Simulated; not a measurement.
# Sn4Hf4, PBEsol: a self-consistent calculation at fixed positions

Program: an electronic-structure code (development build), plane waves with its own PAW datasets. The cell matches entry 2310242 of the Crystallography Open Database, at 1.006 times its volume per atom.

## Input

Lengths are in Å, energies in eV and positions fractional. Keys for the starting density, mixing and convergence are left out.

```yaml
crystal:
  lattice:
    - [5.605156, 0.0, 0.0]
    - [0.0, 5.605156, 0.0]
    - [0.0, 0.0, 5.605156]
  atoms:
    - { symbol: Sn, position: [0.845, 0.845, 0.845] }
    - { symbol: Sn, position: [0.655, 0.155, 0.345] }
    - { symbol: Sn, position: [0.345, 0.655, 0.155] }
    - { symbol: Sn, position: [0.155, 0.345, 0.655] }
    - { symbol: Hf, position: [0.155, 0.155, 0.155] }
    - { symbol: Hf, position: [0.345, 0.845, 0.655] }
    - { symbol: Hf, position: [0.655, 0.345, 0.845] }
    - { symbol: Hf, position: [0.845, 0.655, 0.345] }
kpoints:
  mp_grid: { grid: [3, 3, 3], shift: [0.0, 0.0, 0.0] }
magnetization:
  spin_polarized: false
scf:
  occupations: { method: fermi_dirac }
  lower_state_search: "off"
hamiltonian:
  pseudopotentials: { kind: paw }
  xc: pbesol
basis:
  ecutwfc: 420
```

## Result

- Free energy: -86193.8222 eV per cell, -10774.2278 eV per atom (its zero depends on the PAW datasets)
- Energy extrapolated to zero smearing: -86193.7222 eV per cell
- Valence electrons: 160
- k-points at the start of the run: 4
- Spin: not polarised

Electrons near each atom are the smooth valence density's integral over a sphere (radii in Å: Sn 1.40, Hf 1.40). The spheres may overlap, only waves up to 11 Å⁻¹ are summed, and the values aren't ionic charges.

| Atom | Electrons |
|---|---|
| Sn 1 | 12.46 |
| Sn 2 | 12.46 |
| Sn 3 | 12.46 |
| Sn 4 | 12.46 |
| Hf 5 | 23.94 |
| Hf 6 | 23.94 |
| Hf 7 | 23.94 |
| Hf 8 | 23.94 |

Long-wave Fourier components of the smooth valence density, as its integral over the cell times exp(-iG·r), in electrons:

| h k l | d, Å | Re | Im |
|---|---|---|---|
| 0 1 1 | 3.963 | 0.00 | -19.1 |
| 0 1 -1 | 3.963 | 0.00 | -19.1 |
| 1 0 1 | 3.963 | 0.00 | -19.1 |
| 1 0 -1 | 3.963 | 0.00 | 19.1 |
| 1 1 0 | 3.963 | 0.00 | -19.1 |
| 1 -1 0 | 3.963 | 0.00 | -19.1 |
| 1 1 1 | 3.236 | 19.0 | 21.4 |
| 1 1 -1 | 3.236 | 19.0 | -21.4 |
| 1 -1 1 | 3.236 | 19.0 | -21.4 |
| 1 -1 -1 | 3.236 | 19.0 | 21.4 |
| 0 0 2 | 2.803 | -35.6 | 0.00 |
| 0 2 0 | 2.803 | -35.6 | 0.00 |
| 2 0 0 | 2.803 | -35.6 | 0.00 |
| 0 1 2 | 2.507 | 0.00 | -17.3 |

This state isn't known to be the ground state.
